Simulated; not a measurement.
# Ni2FeGeS4, PBE: a self-consistent calculation at fixed positions

Program: an electronic-structure code (development build), plane waves with its own PAW datasets. The cell is a known structure type with other elements put in, at an estimated volume. It was generated, and needn't be a real material.

## Input

Lengths are in Å, energies in eV and positions fractional. Keys for the starting density, mixing and convergence are left out.

```yaml
crystal:
  lattice:
    - [0.0, 5.300922, 0.0]
    - [5.300922, 0.0, 0.0]
    - [2.650461, 2.650461, -5.231239]
  atoms:
    - { symbol: Ni, position: [0.75, 0.25, 0.5] }
    - { symbol: Ni, position: [0.25, 0.75, 0.5] }
    - { symbol: Fe, position: [0.0, 0.0, 0.0] }
    - { symbol: Ge, position: [0.5, 0.5, 0.0] }
    - { symbol: S, position: [0.1345, 0.1345, 0.249] }
    - { symbol: S, position: [0.8655, 0.3835, 0.751] }
    - { symbol: S, position: [0.6165, 0.6165, 0.249] }
    - { symbol: S, position: [0.3835, 0.8655, 0.751] }
kpoints:
  mp_grid: { grid: [4, 4, 4], shift: [0.0, 0.0, 0.0] }
magnetization:
  spin_polarized: false
scf:
  occupations: { method: fermi_dirac }
  lower_state_search: "off"
hamiltonian:
  pseudopotentials: { kind: paw }
  xc: pbe
basis:
  ecutwfc: 420
```

## Result

- Free energy: -24064.4210 eV per cell, -3008.0526 eV per atom (its zero depends on the PAW datasets)
- Energy extrapolated to zero smearing: -24064.2515 eV per cell
- Valence electrons: 90
- k-points at the start of the run: 13
- Spin: not polarised

Electrons near each atom are the smooth valence density's integral over a sphere (radii in Å: Ni 1.38, Fe 1.40, Ge 1.40, S 1.32). The spheres may overlap, only waves up to 11 Å⁻¹ are summed, and the values aren't ionic charges.

| Atom | Electrons |
|---|---|
| Ni 1 | 17.77 |
| Ni 2 | 17.77 |
| Fe 3 | 15.66 |
| Ge 4 | 13.48 |
| S 5 | 5.47 |
| S 6 | 5.47 |
| S 7 | 5.47 |
| S 8 | 5.47 |

Long-wave Fourier components of the smooth valence density, as its integral over the cell times exp(-iG·r), in electrons:

| h k l | d, Å | Re | Im |
|---|---|---|---|
| 0 0 1 | 5.231 | -6.25 | 0.00 |
| 0 1 0 | 4.729 | 1.43 | 0.00 |
| 0 1 1 | 4.729 | 1.43 | 0.00 |
| 1 0 0 | 4.729 | 1.43 | 0.00 |
| 1 0 1 | 4.729 | 1.43 | 0.00 |
| 1 1 1 | 3.748 | -6.37 | 0.00 |
| 1 -1 0 | 3.748 | -6.37 | 0.00 |
| 1 1 0 | 3.047 | 48.6 | -10.6 |
| 1 1 2 | 3.047 | 48.6 | 10.6 |
| 1 -1 1 | 3.047 | 48.6 | -10.6 |
| 1 -1 -1 | 3.047 | 48.6 | 10.6 |
| 0 1 2 | 2.913 | 2.21 | 0.00 |
| 0 1 -1 | 2.913 | 2.21 | 0.00 |
| 1 0 2 | 2.913 | 2.21 | 0.00 |

This state isn't known to be the ground state.
